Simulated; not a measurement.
# S4Nb2Na2, PBE: a self-consistent calculation at fixed positions

Program: an electronic-structure code (development build), plane waves with its own PAW datasets. The cell is strained, with displaced atoms. It was generated, and needn't be a real material.

## Input

Lengths are in Å, energies in eV and positions fractional. Keys for the starting density, mixing and convergence are left out.

```yaml
crystal:
  lattice:
    - [1.646243, 2.815036, -0.035331]
    - [-1.591847, 2.783631, 0.017146]
    - [-0.226371, -0.045288, 14.24699]
  atoms:
    - { symbol: S, position: [0.388475, 0.327094, 0.143988] }
    - { symbol: S, position: [0.584516, 0.73762, 0.649912] }
    - { symbol: S, position: [0.393354, 0.324531, 0.354162] }
    - { symbol: S, position: [0.641572, 0.731409, 0.847249] }
    - { symbol: Nb, position: [0.015693, 0.954882, 0.248243] }
    - { symbol: Nb, position: [0.96067, 0.100409, 0.761344] }
    - { symbol: Na, position: [0.083074, 0.972602, 0.987301] }
    - { symbol: Na, position: [0.968184, 0.00304, 0.50729] }
kpoints:
  mp_grid: { grid: [6, 6, 2], shift: [0.0, 0.0, 0.5] }
magnetization:
  spin_polarized: false
scf:
  occupations: { method: fermi_dirac }
  lower_state_search: "off"
hamiltonian:
  pseudopotentials: { kind: paw }
  xc: pbe
basis:
  ecutwfc: 420
```

## Result

- Free energy: -15692.4265 eV per cell, -1961.5533 eV per atom (its zero depends on the PAW datasets)
- Energy extrapolated to zero smearing: -15692.4174 eV per cell
- Valence electrons: 68
- k-points at the start of the run: 36
- Spin: not polarised

Electrons near each atom are the smooth valence density's integral over a sphere (radii in Å: S 1.32, Nb 1.40, Na 1.40). The spheres may overlap, only waves up to 11 Å⁻¹ are summed, and the values aren't ionic charges.

| Atom | Electrons |
|---|---|
| S 1 | 5.71 |
| S 2 | 5.63 |
| S 3 | 5.70 |
| S 4 | 6.09 |
| Nb 5 | 11.90 |
| Nb 6 | 12.18 |
| Na 7 | 8.42 |
| Na 8 | 8.40 |

Long-wave Fourier components of the smooth valence density, as the integral over the cell of the density times exp(-iG·r), in electrons:

| h k l | d, Å | Re | Im |
|---|---|---|---|
| 0 0 1 | 14.241 | 0.99 | 1.33 |
| 0 0 2 | 7.121 | -12.2 | 1.84 |
| 0 0 3 | 4.747 | -2.54 | 2.08 |
| 0 0 4 | 3.560 | 18.0 | -1.31 |
| 0 0 5 | 2.848 | 2.36 | 3.52 |
| 1 0 0 | 2.825 | 17.2 | -0.94 |
| 1 1 0 | 2.799 | 20.9 | -1.50 |
| 1 0 -1 | 2.788 | 6.85 | -4.69 |
| 0 1 0 | 2.779 | 21.3 | -0.44 |
| 1 0 1 | 2.755 | -6.45 | -3.44 |
| 1 1 -1 | 2.749 | -10.2 | -2.33 |
| 1 1 1 | 2.743 | 9.81 | -4.16 |
| 0 1 1 | 2.740 | -1.32 | 2.11 |
| 0 1 -1 | 2.715 | 1.70 | -0.18 |

This state isn't known to be the ground state.
